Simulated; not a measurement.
# CCu2Bi, a composed functional: a self-consistent calculation at fixed positions

Program: an electronic-structure code (development build), plane waves with its own PAW datasets. The cell is a known structure type with other elements put in, then strained and with its atoms displaced. It was generated, and needn't be a real material.

## Input

Lengths are in Å, energies in eV and positions fractional. Keys for the starting density, mixing and convergence are left out.

```yaml
crystal:
  lattice:
    - [-0.008036, 3.223242, 3.180045]
    - [3.130221, 0.08859, 3.083419]
    - [3.168343, 3.164738, 0.050468]
  atoms:
    - { symbol: C, position: [0.488732, 0.492762, 0.524479] }
    - { symbol: Cu, position: [0.256244, 0.241625, 0.289104], spin: 1.0 }
    - { symbol: Cu, position: [0.786562, 0.705528, 0.765619], spin: 1.0 }
    - { symbol: Bi, position: [0.996016, 0.000181, 0.011004] }
kpoints:
  mp_grid: { grid: [3, 3, 3], shift: [0, 0, 0] }
magnetization:
  spin_polarized: true
scf:
  occupations: { method: fermi_dirac }
hamiltonian:
  pseudopotentials: { kind: paw }
  xc: { preset: r2scan0, exx: 0.15 }
basis:
  ecutwfc: 500
```

## Result

The hybrid ran on the mesh above. Its free energy and density were then corrected to a 5×5×5 mesh, by adding the change that an r2SCAN run showed between the two meshes.

- Free energy: -25914.6009 eV per cell, -6478.6502 eV per atom (its zero depends on the PAW datasets)
- Valence electrons: 57
- k-points at the start of the run: 14
- Spin: collinear
- Total spin moment of the cell: about 0.1 μB

Electrons near each atom are the smooth valence density's integral over a sphere (radii in Å: C 1.06, Cu 1.40, Bi 1.40). The spheres may overlap, only waves up to 11 Å⁻¹ are summed, and the values aren't ionic charges. The spin moments are the program's own, from other spheres that don't overlap.

| Atom | Electrons | Spin moment, μB |
|---|---|---|
| C 1 | 3.16 | 0.07 |
| Cu 2 | 18.48 | 0.00 |
| Cu 3 | 18.51 | 0.00 |
| Bi 4 | 12.95 | 0.00 |

Long-wave Fourier components of the smooth valence density, as its integral over the cell times exp(-iG·r), in electrons:

| h k l | d, Å | Re | Im |
|---|---|---|---|
| 1 0 0 | 3.684 | 9.75 | -0.35 |
| 1 1 1 | 3.671 | 9.61 | -0.73 |
| 0 0 1 | 3.593 | 4.34 | 0.17 |
| 0 1 0 | 3.535 | 3.03 | -0.72 |
| 0 1 1 | 3.153 | -18.7 | -0.68 |
| 1 0 1 | 3.147 | -17.8 | 8.45 |
| 1 1 0 | 3.104 | -19.1 | -0.47 |
| 2 1 1 | 2.264 | 31.0 | -6.90 |
| 1 1 2 | 2.239 | 30.0 | -8.42 |
| 1 0 -1 | 2.229 | 31.0 | 1.70 |
| 1 -1 0 | 2.216 | 29.6 | -7.02 |
| 1 2 1 | 2.195 | 30.4 | 0.40 |
| 0 1 -1 | 2.159 | 29.0 | 8.65 |
| 2 1 2 | 1.923 | 1.73 | 0.43 |

This state isn't known to be the ground state.
